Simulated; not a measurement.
# Lu4Ag4, r2SCAN: a self-consistent calculation at fixed positions

Program: an electronic-structure code (development build), plane waves with its own PAW datasets. The cell is disordered. It was generated, and needn't be a real material.

## Input

Lengths are in Å, energies in eV and positions fractional. Keys for the starting density, mixing and convergence are left out.

```yaml
crystal:
  lattice:
    - [6.633651, 0.031489, -0.023353]
    - [-0.172737, 5.353409, -0.078171]
    - [-0.125434, 0.429838, 6.057779]
  atoms:
    - { symbol: Lu, position: [0.621458, 0.555561, 0.237298] }
    - { symbol: Lu, position: [0.101664, 0.629846, 0.096708] }
    - { symbol: Lu, position: [0.25345, 0.465224, 0.601427] }
    - { symbol: Lu, position: [0.449455, 0.039821, 0.944772] }
    - { symbol: Ag, position: [0.996908, 0.916497, 0.647762] }
    - { symbol: Ag, position: [0.939548, 0.117436, 0.22099] }
    - { symbol: Ag, position: [0.693294, 0.546369, 0.734852] }
    - { symbol: Ag, position: [0.610453, 0.049961, 0.485902] }
kpoints:
  mp_grid: { grid: [3, 4, 3], shift: [0.0, 0.5, 0.0] }
magnetization:
  spin_polarized: false
scf:
  occupations: { method: methfessel_paxton, width: 0.184 }
  lower_state_search: "off"
hamiltonian:
  pseudopotentials: { kind: paw }
  xc: r2scan
basis:
  ecutwfc: 500
```

## Result

- Free energy: -89388.8956 eV per cell, -11173.6119 eV per atom (its zero depends on the PAW datasets)
- Energy extrapolated to zero smearing: -89388.8957 eV per cell
- Valence electrons: 176
- k-points at the start of the run: 18
- Spin: not polarised

Electrons near each atom are the smooth valence density's integral over a sphere (radii in Å: Lu 1.40, Ag 1.40). The spheres may overlap, only waves up to 11 Å⁻¹ are summed, and the values aren't ionic charges.

| Atom | Electrons |
|---|---|
| Lu 1 | 22.78 |
| Lu 2 | 22.80 |
| Lu 3 | 22.73 |
| Lu 4 | 22.71 |
| Ag 5 | 18.05 |
| Ag 6 | 18.06 |
| Ag 7 | 18.05 |
| Ag 8 | 18.10 |

Long-wave Fourier components of the smooth valence density, as its integral over the cell times exp(-iG·r), in electrons:

| h k l | d, Å | Re | Im |
|---|---|---|---|
| 1 0 0 | 6.630 | -6.17 | 6.47 |
| 0 0 1 | 6.063 | -2.61 | -1.75 |
| 0 1 0 | 5.346 | -8.85 | 9.94 |
| 1 0 -1 | 4.525 | -13.1 | -1.33 |
| 1 0 1 | 4.425 | 13.4 | -16.5 |
| 1 -1 0 | 4.216 | 1.62 | -3.06 |
| 0 1 1 | 4.127 | 0.62 | 14.4 |
| 1 1 0 | 4.109 | 2.97 | 20.2 |
| 0 1 -1 | 3.903 | 3.67 | 3.82 |
| 1 -1 -1 | 3.560 | -39.0 | -29.1 |
| 1 1 1 | 3.449 | -25.0 | -34.4 |
| 1 -1 1 | 3.370 | -12.9 | -20.2 |
| 1 1 -1 | 3.356 | -0.76 | -0.58 |
| 2 0 0 | 3.315 | 18.0 | -36.0 |

This state isn't known to be the ground state.
